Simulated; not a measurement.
# Si6Rh2, a composed functional: a self-consistent calculation at fixed positions

Program: an electronic-structure code (development build), plane waves with its own PAW datasets. The cell is a known structure type with other elements put in, at an estimated volume. It was generated, and needn't be a real material.

## Input

Lengths are in Å, energies in eV and positions fractional. Keys for the starting density, mixing and convergence are left out.

```yaml
crystal:
  lattice:
    - [4.35894441, 0.0, 0.0]
    - [-2.17947271, 3.77496088, 0.0]
    - [0.0, 0.0, 6.63409141]
  atoms:
    - { symbol: Si, position: [0.818, 0.182, 0.083] }
    - { symbol: Si, position: [0.636, 0.818, 0.583] }
    - { symbol: Si, position: [0.818, 0.636, 0.083] }
    - { symbol: Si, position: [0.182, 0.818, 0.583] }
    - { symbol: Si, position: [0.364, 0.182, 0.083] }
    - { symbol: Si, position: [0.182, 0.364, 0.583] }
    - { symbol: Rh, position: [0.3333, 0.6667, 0.25] }
    - { symbol: Rh, position: [0.6666, 0.3333, 0.75] }
kpoints:
  mp_grid: { grid: [5, 5, 3], shift: [0.0, 0.0, 0.5] }
magnetization:
  spin_polarized: false
scf:
  occupations: { method: fermi_dirac }
  lower_state_search: "off"
hamiltonian:
  pseudopotentials: { kind: paw }
  xc:
    exchange: { pbe: { weight: 1.0, kappa: 0.91, mu: 0.1866 } }
    correlation: pbesol
basis:
  ecutwfc: 420
```

## Result

- Free energy: -16569.0991 eV per cell, -2071.1374 eV per atom (its zero depends on the PAW datasets)
- Energy extrapolated to zero smearing: -16569.0482 eV per cell
- Valence electrons: 58
- k-points at the start of the run: 24
- Spin: not polarised

Electrons near each atom are the smooth valence density's integral over a sphere (radii in Å: Si 1.40, Rh 1.40). The spheres may overlap, only waves up to 11 Å⁻¹ are summed, and the values aren't ionic charges.

| Atom | Electrons |
|---|---|
| Si 1 | 4.58 |
| Si 2 | 4.58 |
| Si 3 | 4.58 |
| Si 4 | 4.58 |
| Si 5 | 4.58 |
| Si 6 | 4.58 |
| Rh 7 | 16.86 |
| Rh 8 | 16.86 |

Long-wave Fourier components of the smooth valence density, as its integral over the cell times exp(-iG·r), in electrons:

| h k l | d, Å | Re | Im |
|---|---|---|---|
| 0 1 0 | 3.775 | -12.1 | 0.00 |
| 1 0 0 | 3.775 | -12.1 | 0.00 |
| 1 -1 0 | 3.775 | -12.1 | 0.00 |
| 0 0 2 | 3.317 | -18.8 | -7.36 |
| 0 1 1 | 3.281 | 18.3 | -2.67 |
| 0 1 -1 | 3.281 | -18.3 | -2.67 |
| 1 0 1 | 3.281 | -18.3 | 2.66 |
| 1 0 -1 | 3.281 | 18.3 | 2.67 |
| 1 -1 1 | 3.281 | 18.3 | -2.66 |
| 1 -1 -1 | 3.281 | -18.3 | -2.67 |
| 0 1 2 | 2.492 | 8.98 | 0.03 |
| 0 1 -2 | 2.492 | 8.98 | -0.03 |
| 1 0 2 | 2.492 | 8.98 | 0.04 |
| 1 0 -2 | 2.492 | 8.98 | -0.03 |

This state isn't known to be the ground state.
